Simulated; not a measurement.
# O3LaV, HSE06: a self-consistent calculation at fixed positions

Program: an electronic-structure code (development build), plane waves with its own PAW datasets. The cell matches entry 4124856 of the Crystallography Open Database, at 1.033 times its volume per atom.

## Input

Lengths are in Å, energies in eV and positions fractional. Keys for the starting density, mixing and convergence are left out.

```yaml
crystal:
  lattice:
    - [3.95261998, 0.0, 0.0]
    - [0.0, 3.95261998, 0.0]
    - [0.0, 0.0, 3.95261998]
  atoms:
    - { symbol: O, position: [0.5, 0.5, 0.0] }
    - { symbol: O, position: [0.0, 0.5, 0.5] }
    - { symbol: O, position: [0.5, 0.0, 0.5] }
    - { symbol: La, position: [0.0, 0.0, 0.0] }
    - { symbol: V, position: [0.5, 0.5, 0.5], spin: 2.0 }
kpoints:
  mp_grid: { grid: [5, 5, 5], shift: [0, 0, 0] }
magnetization:
  spin_polarized: true
scf:
  occupations: { method: fermi_dirac }
hamiltonian:
  pseudopotentials: { kind: paw }
  xc: hse06
basis:
  ecutwfc: 420
```

## Result

- Free energy: -10875.1651 eV per cell, -2175.0330 eV per atom (its zero depends on the PAW datasets)
- Energy extrapolated to zero smearing: -10875.1647 eV per cell
- Valence electrons: 42
- k-points at the start of the run: 10
- Spin: collinear
- Total spin moment of the cell: about 2.0 μB

Electrons near each atom are the smooth valence density's integral over a sphere (radii in Å: O 0.95, La 1.40, V 1.40). The spheres may overlap, only waves up to 11 Å⁻¹ are summed, and the values aren't ionic charges. The spin moments are the program's own, from other spheres that don't overlap.

| Atom | Electrons | Spin moment, μB |
|---|---|---|
| O 1 | 5.76 | 0.02 |
| O 2 | 5.76 | 0.02 |
| O 3 | 5.76 | 0.02 |
| La 4 | 7.98 | 0.02 |
| V 5 | 13.10 | 1.49 |

Long-wave Fourier components of the smooth valence density, as the integral over the cell of the density times exp(-iG·r), in electrons:

| h k l | d, Å | Re | Im |
|---|---|---|---|
| 0 0 1 | 3.953 | -9.15 | 0.00 |
| 0 1 0 | 3.953 | -9.15 | 0.00 |
| 1 0 0 | 3.953 | -9.15 | 0.00 |
| 0 1 1 | 2.795 | 7.03 | 0.00 |
| 0 1 -1 | 2.795 | 6.93 | 0.00 |
| 1 0 1 | 2.795 | 6.93 | 0.00 |
| 1 0 -1 | 2.795 | 7.03 | 0.00 |
| 1 1 0 | 2.795 | 6.93 | 0.00 |
| 1 -1 0 | 2.795 | 7.03 | 0.00 |
| 1 1 1 | 2.282 | 6.45 | 0.00 |
| 1 1 -1 | 2.282 | 6.45 | 0.00 |
| 1 -1 1 | 2.282 | 6.45 | 0.00 |
| 1 -1 -1 | 2.282 | 6.36 | 0.00 |
| 0 0 2 | 1.976 | 15.9 | 0.00 |

This state isn't known to be the ground state. A hybrid can settle in a wrong state on a partly filled d or f shell, so these values are doubtful.
